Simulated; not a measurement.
# Sb3Au, a composed functional: a self-consistent calculation at fixed positions

Program: an electronic-structure code (development build), plane waves with its own PAW datasets. The cell matches entry 1510290 of the Crystallography Open Database, at 1.048 times its volume per atom.

## Input

Lengths are in Å, energies in eV and positions fractional. Keys for the starting density, mixing and convergence are left out.

```yaml
crystal:
  lattice:
    - [-3.088068, 3.088068, 3.088068]
    - [3.088068, -3.088068, 3.088068]
    - [3.088068, 3.088068, -3.088068]
  atoms:
    - { symbol: Sb, position: [0.0, 0.5, 0.5] }
    - { symbol: Sb, position: [0.5, 0.0, 0.5] }
    - { symbol: Sb, position: [0.5, 0.5, 0.0] }
    - { symbol: Au, position: [0.0, 0.0, 0.0] }
kpoints:
  mp_grid: { grid: [3, 3, 3], shift: [0, 0, 0] }
magnetization:
  spin_polarized: false
scf:
  occupations: { method: cold, width: 0.1069 }
hamiltonian:
  pseudopotentials: { kind: paw }
  xc:
    exchange: hjs_pbesol
    correlation: pbesol
    exx: { coeff: 0.172, omega: 0.209 }
basis:
  ecutwfc: 420
```

## Result

The hybrid ran on the mesh above. Its free energy and density were then corrected to a 4×4×4 mesh, by adding the change that a PBEsol run showed between the two meshes.

- Free energy: -32308.7144 eV per cell, -8077.1786 eV per atom (its zero depends on the PAW datasets)
- Valence electrons: 64
- k-points at the start of the run: 4
- Spin: not polarised

Electrons near each atom are the smooth valence density's integral over a sphere (radii in Å: Sb 1.40, Au 1.40). The spheres may overlap, only waves up to 11 Å⁻¹ are summed, and the values aren't ionic charges.

| Atom | Electrons |
|---|---|
| Sb 1 | 12.94 |
| Sb 2 | 12.94 |
| Sb 3 | 12.94 |
| Au 4 | 17.68 |

Long-wave Fourier components of the smooth valence density, as its integral over the cell times exp(-iG·r), in electrons:

| h k l | d, Å | Re | Im |
|---|---|---|---|
| 0 0 1 | 4.367 | 3.67 | 0.00 |
| 0 1 0 | 4.367 | 3.67 | 0.00 |
| 0 1 -1 | 4.367 | 3.67 | 0.00 |
| 1 0 0 | 4.367 | 3.67 | 0.00 |
| 1 0 -1 | 4.367 | 3.67 | 0.00 |
| 1 -1 0 | 4.367 | 3.67 | 0.00 |
| 1 1 -1 | 3.088 | 39.0 | 0.00 |
| 1 -1 1 | 3.088 | 39.0 | 0.00 |
| 1 -1 -1 | 3.088 | 39.0 | 0.00 |
| 0 1 1 | 2.521 | 2.29 | 0.00 |
| 0 1 -2 | 2.521 | 2.29 | 0.00 |
| 0 2 -1 | 2.521 | 2.29 | 0.00 |
| 1 0 1 | 2.521 | 2.29 | 0.00 |
| 1 0 -2 | 2.521 | 2.29 | 0.00 |

This state isn't known to be the ground state.
